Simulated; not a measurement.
# SbSm, a composed functional: a self-consistent calculation at fixed positions

Program: an electronic-structure code (development build), plane waves with its own PAW datasets. The cell is disordered. It was generated, and needn't be a real material.

## Input

Lengths are in Å, energies in eV and positions fractional. Keys for the starting density, mixing and convergence are left out.

```yaml
crystal:
  lattice:
    - [3.76577, -0.796221, -0.03939]
    - [2.535059, 3.192683, 1.567416]
    - [0.100522, 0.003981, 4.661026]
  atoms:
    - { symbol: Sb, position: [0.785487, 0.655853, 0.350531] }
    - { symbol: Sm, position: [0.518904, 0.104998, 0.727021] }
kpoints:
  mp_grid: { grid: [5, 5, 4], shift: [0.5, 0.0, 0.0] }
magnetization:
  spin_polarized: false
scf:
  occupations: { method: cold, width: 0.2531 }
  lower_state_search: "off"
hamiltonian:
  pseudopotentials: { kind: paw }
  xc: { exchange: { slater: 0.64, b88: 0.36 }, correlation: lyp }
basis:
  ecutwfc: 420
```

## Result

- Free energy: -14427.9034 eV per cell, -7213.9517 eV per atom (its zero depends on the PAW datasets)
- Energy extrapolated to zero smearing: -14427.7424 eV per cell
- Valence electrons: 31
- k-points at the start of the run: 51
- Spin: not polarised

Electrons near each atom are the smooth valence density's integral over a sphere (radii in Å: Sb 1.40, Sm 1.40). The spheres may overlap, only waves up to 11 Å⁻¹ are summed, and the values aren't ionic charges.

| Atom | Electrons |
|---|---|
| Sb 1 | 13.39 |
| Sm 2 | 13.84 |

Long-wave Fourier components of the smooth valence density, as its integral over the cell times exp(-iG·r), in electrons:

| h k l | d, Å | Re | Im |
|---|---|---|---|
| 0 0 1 | 4.265 | -8.37 | 2.00 |
| 0 1 0 | 3.640 | 2.28 | 2.30 |
| 0 1 1 | 3.570 | 15.2 | 8.34 |
| 1 0 0 | 3.455 | -7.52 | 10.9 |
| 1 1 0 | 3.349 | -16.0 | 3.19 |
| 1 1 1 | 2.948 | -2.79 | 1.59 |
| 1 0 -1 | 2.939 | -5.81 | 4.74 |
| 1 0 1 | 2.487 | 4.98 | -12.6 |
| 1 1 -1 | 2.403 | 11.4 | 0.28 |
| 0 1 -1 | 2.341 | -7.06 | -10.9 |
| 0 1 2 | 2.286 | -10.1 | -2.94 |
| 1 -1 -1 | 2.186 | -1.14 | 11.9 |
| 1 2 1 | 2.134 | -11.5 | -3.60 |
| 0 0 2 | 2.133 | -7.30 | 4.15 |

This state isn't known to be the ground state.
